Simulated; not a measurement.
# Zn2Br4, a composed functional: a self-consistent calculation at fixed positions

Program: an electronic-structure code (development build), plane waves with its own PAW datasets. The cell is a known structure type with other elements put in, at an estimated volume. It was generated, and needn't be a real material.

## Input

Lengths are in Å, energies in eV and positions fractional. Keys for the starting density, mixing and convergence are left out.

```yaml
crystal:
  lattice:
    - [3.92651, 0.0, 0.0]
    - [0.0, 3.92651, 0.0]
    - [0.0, 0.0, 11.323206]
  atoms:
    - { symbol: Zn, position: [0.0, 0.0, 0.0] }
    - { symbol: Zn, position: [0.5, 0.5, 0.5] }
    - { symbol: Br, position: [0.0, 0.5, 0.125] }
    - { symbol: Br, position: [0.0, 0.5, 0.625] }
    - { symbol: Br, position: [0.5, 0.0, 0.375] }
    - { symbol: Br, position: [0.5, 0.0, 0.875] }
kpoints:
  mp_grid: { grid: [5, 5, 2], shift: [0.0, 0.0, 0.0] }
magnetization:
  spin_polarized: false
scf:
  occupations: { method: fermi_dirac }
  lower_state_search: "off"
hamiltonian:
  pseudopotentials: { kind: paw }
  xc:
    exchange: { pbe: { weight: 1.0, kappa: 1.056, mu: 0.1457 } }
    correlation: pbesol
basis:
  ecutwfc: 420
```

## Result

- Free energy: -17592.8620 eV per cell, -2932.1437 eV per atom (its zero depends on the PAW datasets)
- Energy extrapolated to zero smearing: -17592.8620 eV per cell
- Valence electrons: 52
- k-points at the start of the run: 12
- Spin: not polarised

Electrons near each atom are the smooth valence density's integral over a sphere (radii in Å: Zn 1.40, Br 1.40). The spheres may overlap, only waves up to 11 Å⁻¹ are summed, and the values aren't ionic charges.

| Atom | Electrons |
|---|---|
| Zn 1 | 11.30 |
| Zn 2 | 11.30 |
| Br 3 | 6.11 |
| Br 4 | 6.11 |
| Br 5 | 6.11 |
| Br 6 | 6.11 |

Long-wave Fourier components of the smooth valence density, as the integral over the cell of the density times exp(-iG·r), in electrons:

| h k l | d, Å | Re | Im |
|---|---|---|---|
| 0 0 2 | 5.662 | 21.1 | 0.00 |
| 0 1 1 | 3.710 | 18.3 | 0.00 |
| 0 1 -1 | 3.710 | 18.3 | 0.00 |
| 1 0 1 | 3.710 | 18.3 | 0.00 |
| 1 0 -1 | 3.710 | 18.3 | 0.00 |
| 0 1 2 | 3.227 | 0.00 | 13.0 |
| 0 1 -2 | 3.227 | 0.00 | -13.0 |
| 1 0 2 | 3.227 | 0.00 | -13.0 |
| 1 0 -2 | 3.227 | 0.00 | 13.0 |
| 0 0 4 | 2.831 | 6.14 | 0.00 |
| 1 1 0 | 2.776 | 6.40 | 0.00 |
| 1 -1 0 | 2.776 | 6.40 | 0.00 |
| 0 1 3 | 2.721 | 16.0 | 0.00 |
| 0 1 -3 | 2.721 | 16.0 | 0.00 |

This state isn't known to be the ground state.
